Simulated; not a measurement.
# Ni2S2TlCo, r2SCAN with spin-orbit coupling: a self-consistent calculation at fixed positions

Program: an electronic-structure code (development build), plane waves with its own PAW datasets. The cell is a crystal's, with a point defect. It was generated, and needn't be a real material.

## Input

Lengths are in Å, energies in eV and positions fractional. Keys for the starting density, mixing and convergence are left out.

```yaml
crystal:
  lattice:
    - [0.003425, 3.933195, 0.021376]
    - [3.936098, 0.003425, 0.000291]
    - [1.969271, 1.932317, -6.607161]
  atoms:
    - { symbol: Ni, position: [0.722309, 0.25037, 0.522483], spin: 2, spin_axis: [0.27504, 0.26987, -0.92278] }
    - { symbol: Ni, position: [0.295566, 0.731416, 0.477539], spin: 2, spin_axis: [0.27504, 0.26987, -0.92278] }
    - { symbol: S, position: [0.37353, 0.390679, 0.273266] }
    - { symbol: S, position: [0.652829, 0.648383, 0.730189] }
    - { symbol: Tl, position: [0.98834, 0.034784, 0.010485] }
    - { symbol: Co, position: [0.422068, 0.626317, 0.996782], spin: 3, spin_axis: [0.27504, 0.26987, -0.92278] }
kpoints:
  mp_grid: { grid: [5, 5, 3], shift: [0.5, 0.5, 0.5] }
magnetization:
  noncollinear: true
  spin_orbit: true
scf:
  occupations: { method: fermi_dirac }
hamiltonian:
  pseudopotentials: { kind: paw_fr }
  xc: r2scan
basis:
  ecutwfc: 500
```

## Result

- Free energy: -30052.8724 eV per cell, -5008.8121 eV per atom (its zero depends on the PAW datasets)
- Energy extrapolated to zero smearing: -30052.7921 eV per cell
- Valence electrons: 78
- k-points at the start of the run: 75
- Spin: spinor wavefunctions
- Total spin moment of the cell: about (0.8, 0.7, -2.5) μB

Electrons near each atom are the smooth valence density's integral over a sphere (radii in Å: Ni 1.38, S 1.32, Tl 1.40, Co 1.39). The spheres may overlap, only waves up to 11 Å⁻¹ are summed, and the values aren't ionic charges. The spin moments are the program's own, under a smooth weight round each atom that overlaps its neighbours', so an atom can show some of a neighbour's spin and they needn't add up to the total.

| Atom | Electrons | Spin moment (x, y, z), μB |
|---|---|---|
| Ni 1 | 17.38 | 0.22, 0.21, -0.72 |
| Ni 2 | 17.46 | 0.19, 0.19, -0.65 |
| S 3 | 5.84 | 0.05, 0.05, -0.16 |
| S 4 | 5.86 | 0.05, 0.05, -0.16 |
| Tl 5 | 11.37 | 0.00, 0.00, -0.01 |
| Co 6 | 17.90 | 0.25, 0.24, -0.83 |

Long-wave Fourier components of the smooth valence density, as its integral over the cell times exp(-iG·r), in electrons:

| h k l | d, Å | Re | Im |
|---|---|---|---|
| 0 0 1 | 6.618 | -7.68 | -0.40 |
| 1 0 0 | 3.781 | -15.2 | -5.21 |
| 0 1 0 | 3.773 | -8.18 | 8.64 |
| 0 1 1 | 3.773 | -0.26 | 8.32 |
| 1 0 1 | 3.759 | -5.79 | -6.46 |
| 0 0 2 | 3.309 | 42.3 | -0.33 |
| 1 0 -1 | 2.952 | 9.61 | -5.60 |
| 0 1 -1 | 2.937 | -0.07 | 7.49 |
| 0 1 2 | 2.937 | -7.62 | 5.10 |
| 1 0 2 | 2.920 | 1.36 | -7.20 |
| 1 1 1 | 2.785 | -4.00 | -5.73 |
| 1 -1 0 | 2.780 | -10.9 | 16.5 |
| 1 1 0 | 2.574 | 41.0 | -4.17 |
| 1 -1 -1 | 2.570 | 30.7 | 10.3 |

This state isn't known to be the ground state.
